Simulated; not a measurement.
# F4Cs2Ag, a composed functional: a self-consistent calculation at fixed positions

Program: an electronic-structure code (development build), plane waves with its own PAW datasets. The cell is strained, with displaced atoms. It was generated, and needn't be a real material.

## Input

Lengths are in Å, energies in eV and positions fractional. Keys for the starting density, mixing and convergence are left out.

```yaml
crystal:
  lattice:
    - [0.007226, 4.474804, -0.001367]
    - [4.471934, 0.007226, 0.005007]
    - [2.231825, 2.243133, -6.930962]
  atoms:
    - { symbol: F, position: [0.168428, 0.16422, 0.673205] }
    - { symbol: F, position: [0.863435, 0.850296, 0.287338] }
    - { symbol: Cs, position: [0.359361, 0.339806, 0.276604] }
    - { symbol: Cs, position: [0.586611, 0.632555, 0.742476] }
    - { symbol: F, position: [0.552066, 0.01674, 0.995964] }
    - { symbol: F, position: [0.999876, 0.506412, 0.992475] }
    - { symbol: Ag, position: [0.972068, 0.035831, 0.027511] }
kpoints:
  mp_grid: { grid: [4, 4, 3], shift: [0.5, 0.0, 0.5] }
magnetization:
  spin_polarized: false
scf:
  occupations: { method: fermi_dirac }
  lower_state_search: "off"
hamiltonian:
  pseudopotentials: { kind: paw }
  xc: { exchange: r2scan, correlation: pbesol }
basis:
  ecutwfc: 500
```

## Result

- Free energy: -22252.4282 eV per cell, -3178.9183 eV per atom (its zero depends on the PAW datasets)
- Energy extrapolated to zero smearing: -22252.3728 eV per cell
- Valence electrons: 65
- k-points at the start of the run: 24
- Spin: not polarised

Electrons near each atom are the smooth valence density's integral over a sphere (radii in Å: F 0.96, Cs 1.40, Ag 1.40). The spheres may overlap, only waves up to 11 Å⁻¹ are summed, and the values aren't ionic charges.

| Atom | Electrons |
|---|---|
| F 1 | 6.69 |
| F 2 | 6.81 |
| Cs 3 | 6.72 |
| Cs 4 | 6.73 |
| F 5 | 6.77 |
| F 6 | 6.76 |
| Ag 7 | 18.47 |

Long-wave Fourier components of the smooth valence density, as its integral over the cell times exp(-iG·r), in electrons:

| h k l | d, Å | Re | Im |
|---|---|---|---|
| 0 0 1 | 6.933 | 24.3 | -2.86 |
| 1 0 1 | 4.259 | 16.9 | 1.80 |
| 0 1 0 | 4.259 | 15.6 | -4.67 |
| 1 0 0 | 4.258 | 15.0 | 2.60 |
| 0 1 1 | 4.253 | 14.0 | -5.95 |
| 0 0 2 | 3.466 | 8.49 | -5.21 |
| 0 1 -1 | 3.217 | 7.83 | 1.81 |
| 1 0 2 | 3.216 | 8.07 | -1.48 |
| 1 0 -1 | 3.214 | 6.71 | 9.78 |
| 0 1 2 | 3.210 | 5.33 | -10.1 |
| 1 1 1 | 3.168 | 19.7 | 0.37 |
| 1 -1 0 | 3.158 | 18.6 | 5.96 |
| 1 1 0 | 2.883 | -2.46 | 2.33 |
| 1 1 2 | 2.880 | -3.70 | -3.45 |

This state isn't known to be the ground state.
